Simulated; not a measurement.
# LuGe2Pd2, PBE: a self-consistent calculation at fixed positions

Program: an electronic-structure code (development build), plane waves with its own PAW datasets. The cell is a known structure type with other elements put in, then strained and with its atoms displaced. It was generated, and needn't be a real material.

## Input

Lengths are in Å, energies in eV and positions fractional. Keys for the starting density, mixing and convergence are left out.

```yaml
crystal:
  lattice:
    - [0.160652, 4.304359, -0.083068]
    - [4.287086, 0.160652, -0.014452]
    - [2.240738, 2.329464, -5.089522]
  atoms:
    - { symbol: Lu, position: [0.0012, 0.988109, 0.999938] }
    - { symbol: Ge, position: [0.37856, 0.374506, 0.242974] }
    - { symbol: Ge, position: [0.616465, 0.599962, 0.774121] }
    - { symbol: Pd, position: [0.782729, 0.274089, 0.469215] }
    - { symbol: Pd, position: [0.239809, 0.751682, 0.507627] }
kpoints:
  mp_grid: { grid: [5, 5, 4], shift: [0.5, 0.5, 0.0] }
magnetization:
  spin_polarized: false
scf:
  occupations: { method: fermi_dirac, width: 0.0547 }
  lower_state_search: "off"
hamiltonian:
  pseudopotentials: { kind: paw }
  xc: pbe
basis:
  ecutwfc: 420
```

## Result

- Free energy: -37271.3904 eV per cell, -7454.2781 eV per atom (its zero depends on the PAW datasets)
- Energy extrapolated to zero smearing: -37271.3780 eV per cell
- Valence electrons: 89
- k-points at the start of the run: 51
- Spin: not polarised

Electrons near each atom are the smooth valence density's integral over a sphere (radii in Å: Lu 1.40, Ge 1.40, Pd 1.40). The spheres may overlap, only waves up to 11 Å⁻¹ are summed, and the values aren't ionic charges.

| Atom | Electrons |
|---|---|
| Lu 1 | 22.71 |
| Ge 2 | 13.35 |
| Ge 3 | 13.18 |
| Pd 4 | 17.46 |
| Pd 5 | 17.48 |

Long-wave Fourier components of the smooth valence density, as its integral over the cell times exp(-iG·r), in electrons:

| h k l | d, Å | Re | Im |
|---|---|---|---|
| 0 0 1 | 5.038 | -6.63 | -2.33 |
| 1 0 1 | 4.005 | 2.65 | 0.48 |
| 0 1 1 | 3.944 | 2.14 | 1.06 |
| 0 1 0 | 3.931 | 0.80 | 0.29 |
| 1 0 0 | 3.896 | 7.04 | -0.65 |
| 1 1 1 | 3.150 | 13.4 | 3.95 |
| 1 -1 0 | 2.923 | 12.9 | -2.85 |
| 1 1 2 | 2.709 | 38.8 | 0.93 |
| 1 0 2 | 2.696 | 24.3 | -1.25 |
| 0 1 2 | 2.648 | 30.4 | 1.12 |
| 0 1 -1 | 2.636 | 29.7 | 1.92 |
| 1 1 0 | 2.634 | 37.9 | -1.83 |
| 1 0 -1 | 2.598 | 21.1 | 1.37 |
| 1 -1 1 | 2.554 | 37.7 | 0.12 |

This state isn't known to be the ground state.
